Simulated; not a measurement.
# Ti2Ni2O6, PBE +U: a self-consistent calculation at fixed positions

Program: an electronic-structure code (development build), plane waves with its own PAW datasets. The cell is a known structure type with other elements put in, at an estimated volume. It was generated, and needn't be a real material.

## Input

Lengths are in Å, energies in eV and positions fractional. Keys for the starting density, mixing and convergence are left out.

```yaml
crystal:
  lattice:
    - [2.2749091, -4.40285198, 0.0]
    - [2.2749091, -1.61371278, -4.09646768]
    - [5.39807666, 0.0, 0.0]
  atoms:
    - { symbol: Ti, position: [0.642, 0.642, 0.074] }
    - { symbol: Ti, position: [0.358, 0.358, 0.926] }
    - { symbol: Ni, position: [0.858, 0.858, 0.426] }
    - { symbol: Ni, position: [0.142, 0.142, 0.574] }
    - { symbol: O, position: [0.055, 0.75, 0.75] }
    - { symbol: O, position: [0.445, 0.055, 0.75] }
    - { symbol: O, position: [0.75, 0.445, 0.75] }
    - { symbol: O, position: [0.945, 0.25, 0.25] }
    - { symbol: O, position: [0.555, 0.945, 0.25] }
    - { symbol: O, position: [0.25, 0.555, 0.25] }
kpoints:
  mp_grid: { grid: [5, 5, 4], shift: [0.0, 0.0, 0.5] }
magnetization:
  spin_polarized: true
scf:
  occupations: { method: cold, width: 0.0115 }
hamiltonian:
  pseudopotentials: { kind: paw }
  xc: pbe
  hubbard:
    projectors: all-electron-atomic
    sites: [{ species: Ti, l: d, u_eff: 5.64 }]
basis:
  ecutwfc: 420
```

## Result

- Free energy: -20076.1876 eV per cell, -2007.6188 eV per atom (its zero depends on the PAW datasets)
- Energy extrapolated to zero smearing: -20076.1876 eV per cell
- Valence electrons: 96
- k-points at the start of the run: 50 (the crystal's symmetry wasn't imposed)
- Spin: collinear
- Total spin moment of the cell: about 4.0 μB

Electrons near each atom are the smooth valence density's integral over a sphere (radii in Å: Ti 1.40, Ni 1.38, O 0.95). The spheres may overlap, only waves up to 11 Å⁻¹ are summed, and the values aren't ionic charges. The spin moments are the program's own, from other spheres that don't overlap.

| Atom | Electrons | Spin moment, μB |
|---|---|---|
| Ti 1 | 11.79 | 0.13 |
| Ti 2 | 11.79 | 0.13 |
| Ni 3 | 18.15 | 1.45 |
| Ni 4 | 18.15 | 1.45 |
| O 5 | 5.78 | 0.08 |
| O 6 | 5.78 | 0.08 |
| O 7 | 5.78 | 0.08 |
| O 8 | 5.78 | 0.08 |
| O 9 | 5.78 | 0.08 |
| O 10 | 5.78 | 0.08 |

Long-wave Fourier components of the smooth valence density, as its integral over the cell times exp(-iG·r), in electrons:

| h k l | d, Å | Re | Im |
|---|---|---|---|
| 0 0 1 | 4.577 | -11.4 | 0.00 |
| 0 1 0 | 4.096 | 8.11 | 0.00 |
| 1 0 0 | 4.096 | 8.11 | 0.00 |
| 1 1 1 | 4.096 | 8.11 | 0.00 |
| 1 1 0 | 3.639 | -12.8 | 0.00 |
| 0 1 1 | 3.639 | -12.8 | 0.00 |
| 1 0 1 | 3.639 | -12.8 | 0.00 |
| 0 1 -1 | 2.681 | -32.4 | 0.00 |
| 1 0 -1 | 2.681 | -32.4 | 0.00 |
| 1 1 2 | 2.681 | -32.4 | 0.00 |
| 1 -1 0 | 2.478 | 25.2 | 0.00 |
| 1 2 1 | 2.478 | 25.2 | 0.00 |
| 2 1 1 | 2.478 | 25.2 | 0.00 |
| 1 1 -1 | 2.313 | -2.96 | 0.00 |

This state isn't known to be the ground state.
